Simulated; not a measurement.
# In2Na2, PBE: a self-consistent calculation at fixed positions

Program: an electronic-structure code (development build), plane waves with its own PAW datasets. The cell is strained, with displaced atoms. It was generated, and needn't be a real material.

## Input

Lengths are in Å, energies in eV and positions fractional. Keys for the starting density, mixing and convergence are left out.

```yaml
crystal:
  lattice:
    - [-0.013967, 3.528082, 3.569834]
    - [3.585294, -0.004239, 3.560106]
    - [3.613299, 3.546359, -0.032244]
  atoms:
    - { symbol: In, position: [0.020028, 0.018442, 0.986147] }
    - { symbol: In, position: [0.274117, 0.266642, 0.22712] }
    - { symbol: Na, position: [0.495731, 0.476868, 0.507285] }
    - { symbol: Na, position: [0.793722, 0.750253, 0.743214] }
kpoints:
  mp_grid: { grid: [4, 5, 4], shift: [0.5, 0.5, 0.5] }
magnetization:
  spin_polarized: false
scf:
  occupations: { method: cold, width: 0.014 }
  lower_state_search: "off"
hamiltonian:
  pseudopotentials: { kind: paw }
  xc: pbe
basis:
  ecutwfc: 420
```

## Result

- Free energy: -14168.9633 eV per cell, -3542.2408 eV per atom (its zero depends on the PAW datasets)
- Energy extrapolated to zero smearing: -14168.9633 eV per cell
- Valence electrons: 44
- k-points at the start of the run: 40
- Spin: not polarised

Electrons near each atom are the smooth valence density's integral over a sphere (radii in Å: In 1.40, Na 1.40). The spheres may overlap, only waves up to 11 Å⁻¹ are summed, and the values aren't ionic charges.

| Atom | Electrons |
|---|---|
| In 1 | 11.48 |
| In 2 | 11.49 |
| Na 3 | 8.36 |
| Na 4 | 8.35 |

Long-wave Fourier components of the smooth valence density, as its integral over the cell times exp(-iG·r), in electrons:

| h k l | d, Å | Re | Im |
|---|---|---|---|
| 0 0 1 | 4.158 | 3.18 | -0.88 |
| 1 0 0 | 4.130 | 2.63 | -3.70 |
| 0 1 0 | 4.116 | 1.15 | -4.26 |
| 1 1 1 | 4.109 | 1.42 | -0.14 |
| 0 1 1 | 3.606 | -0.03 | -0.18 |
| 1 1 0 | 3.581 | 0.19 | 3.27 |
| 1 0 1 | 3.539 | 0.18 | 1.23 |
| 1 0 -1 | 2.556 | 24.4 | -4.69 |
| 1 1 2 | 2.531 | 24.8 | -0.90 |
| 1 2 1 | 2.526 | 24.1 | -2.84 |
| 0 1 -1 | 2.525 | 24.5 | -1.94 |
| 1 -1 0 | 2.521 | 24.6 | -2.74 |
| 2 1 1 | 2.509 | 23.5 | -5.42 |
| 0 1 2 | 2.180 | -0.87 | -0.46 |

This state isn't known to be the ground state.
